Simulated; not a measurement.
# Ru2Si2Ce, LDA: a self-consistent calculation at fixed positions

Program: an electronic-structure code (development build), plane waves with its own PAW datasets. The cell is strained, with displaced atoms. It was generated, and needn't be a real material.

## Input

Lengths are in Å, energies in eV and positions fractional. Keys for the starting density, mixing and convergence are left out.

```yaml
crystal:
  lattice:
    - [0.023349, 4.191019, -0.028278]
    - [4.181687, 0.023349, 0.017519]
    - [2.082018, 2.140272, -4.907987]
  atoms:
    - { symbol: Ru, position: [0.751062, 0.203676, 0.498361], spin: 2, spin_axis: [1.0, 0.0, 0.0] }
    - { symbol: Ru, position: [0.224265, 0.722294, 0.533751], spin: 2, spin_axis: [-0.5, 0.86602, 0.0] }
    - { symbol: Si, position: [0.361692, 0.372929, 0.263703] }
    - { symbol: Si, position: [0.633325, 0.639137, 0.759885] }
    - { symbol: Ce, position: [0.997547, 0.01117, 0.008785], spin: 1, spin_axis: [-0.49999, -0.86603, 0.0] }
kpoints:
  mp_grid: { grid: [5, 5, 4], shift: [0.5, 0.0, 0.0] }
magnetization:
  noncollinear: true
  spin_orbit: false
scf:
  occupations: { method: fermi_dirac, width: 0.0286 }
hamiltonian:
  pseudopotentials: { kind: paw }
  xc: lda
basis:
  ecutwfc: 420
```

## Result

- Free energy: -19135.1317 eV per cell, -3827.0263 eV per atom (its zero depends on the PAW datasets)
- Energy extrapolated to zero smearing: -19135.1246 eV per cell
- Valence electrons: 52
- k-points at the start of the run: 51
- Spin: spinor wavefunctions, with every site's spin moment under 0.01 μB

Electrons near each atom are the smooth valence density's integral over a sphere (radii in Å: Ru 1.40, Si 1.40, Ce 1.40). The spheres may overlap, only waves up to 11 Å⁻¹ are summed, and the values aren't ionic charges.

| Atom | Electrons |
|---|---|
| Ru 1 | 15.45 |
| Ru 2 | 15.41 |
| Si 3 | 3.84 |
| Si 4 | 4.04 |
| Ce 5 | 9.33 |

Long-wave Fourier components of the smooth valence density, as its integral over the cell times exp(-iG·r), in electrons:

| h k l | d, Å | Re | Im |
|---|---|---|---|
| 0 0 1 | 4.902 | -18.0 | 2.20 |
| 1 0 1 | 3.872 | 4.36 | -0.12 |
| 0 1 0 | 3.858 | 5.31 | -0.05 |
| 1 0 0 | 3.835 | 6.01 | 0.22 |
| 0 1 1 | 3.834 | -0.25 | -1.04 |
| 1 1 1 | 2.977 | -12.2 | -4.76 |
| 1 -1 0 | 2.943 | -12.2 | 3.45 |
| 1 0 2 | 2.594 | 2.01 | -0.15 |
| 0 1 -1 | 2.586 | 5.17 | 0.26 |
| 0 1 2 | 2.564 | 8.66 | -0.62 |
| 1 0 -1 | 2.560 | 1.10 | -0.27 |
| 1 1 2 | 2.548 | 19.2 | 1.21 |
| 1 -1 1 | 2.541 | 18.8 | -4.02 |
| 1 1 0 | 2.540 | 18.4 | 4.81 |

This state isn't known to be the ground state. An open f shell has many self-consistent states, and a run often ends in a higher one.
